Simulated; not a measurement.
# Y2Pd2K2O6, r2SCAN: a self-consistent calculation at fixed positions

Program: an electronic-structure code (development build), plane waves with its own PAW datasets. The cell is a known structure type with other elements put in, then strained and with its atoms displaced. It was generated, and needn't be a real material.

## Input

Lengths are in Å, energies in eV and positions fractional. Keys for the starting density, mixing and convergence are left out.

```yaml
crystal:
  lattice:
    - [0.00721, 3.833508, -0.029087]
    - [6.385122, -1.904608, -0.078094]
    - [2.009283, 0.055955, -6.986207]
  atoms:
    - { symbol: "Y", position: [0.646902, 0.298116, 0.912522] }
    - { symbol: "Y", position: [0.341066, 0.700699, 0.076791] }
    - { symbol: Pd, position: [0.985997, 0.973909, 0.244494] }
    - { symbol: Pd, position: [0.98573, 0.951179, 0.786955] }
    - { symbol: K, position: [0.407337, 0.728139, 0.574809] }
    - { symbol: K, position: [0.642602, 0.26471, 0.440041] }
    - { symbol: O, position: [0.805207, 0.666815, 0.847929] }
    - { symbol: O, position: [0.184844, 0.314737, 0.153995] }
    - { symbol: O, position: [0.491276, 0.981245, 0.803017] }
    - { symbol: O, position: [0.583373, 0.022968, 0.195323] }
    - { symbol: O, position: [0.125993, 0.312135, 0.713846] }
    - { symbol: O, position: [0.831866, 0.670266, 0.28483] }
kpoints:
  mp_grid: { grid: [5, 3, 3], shift: [0.5, 0.0, 0.5] }
magnetization:
  spin_polarized: false
scf:
  occupations: { method: fermi_dirac, width: 0.0135 }
  lower_state_search: "off"
hamiltonian:
  pseudopotentials: { kind: paw }
  xc: r2scan
basis:
  ecutwfc: 500
```

## Result

- Free energy: -28194.9650 eV per cell, -2349.5804 eV per atom (its zero depends on the PAW datasets)
- Energy extrapolated to zero smearing: -28194.9650 eV per cell
- Valence electrons: 112
- k-points at the start of the run: 23
- Spin: not polarised

Electrons near each atom are the smooth valence density's integral over a sphere (radii in Å: Y 1.40, Pd 1.40, K 1.40, O 0.95). The spheres may overlap, only waves up to 11 Å⁻¹ are summed, and the values aren't ionic charges.

| Atom | Electrons |
|---|---|
| Y 1 | 8.87 |
| Y 2 | 8.89 |
| Pd 3 | 18.39 |
| Pd 4 | 18.30 |
| K 5 | 7.97 |
| K 6 | 7.94 |
| O 7 | 5.87 |
| O 8 | 5.66 |
| O 9 | 5.85 |
| O 10 | 5.93 |
| O 11 | 5.65 |
| O 12 | 5.74 |

Long-wave Fourier components of the smooth valence density, as its integral over the cell times exp(-iG·r), in electrons:

| h k l | d, Å | Re | Im |
|---|---|---|---|
| 0 0 1 | 6.956 | 13.9 | 0.70 |
| 0 1 0 | 6.114 | 25.1 | 6.50 |
| 0 1 1 | 5.442 | 3.12 | 0.56 |
| 0 1 -1 | 4.047 | 3.13 | 2.39 |
| 1 -1 0 | 3.658 | 13.3 | -0.52 |
| 1 0 0 | 3.657 | 10.8 | 6.53 |
| 0 1 2 | 3.490 | -24.3 | -1.11 |
| 0 0 2 | 3.478 | -30.2 | 4.38 |
| 1 0 1 | 3.381 | 3.47 | -2.13 |
| 1 -1 -1 | 3.339 | 1.06 | 0.29 |
| 0 2 1 | 3.156 | -2.95 | -0.88 |
| 1 -1 1 | 3.145 | 3.74 | -2.49 |
| 1 0 -1 | 3.110 | 1.51 | 0.62 |
| 0 2 0 | 3.057 | -0.44 | 8.68 |

This state isn't known to be the ground state.
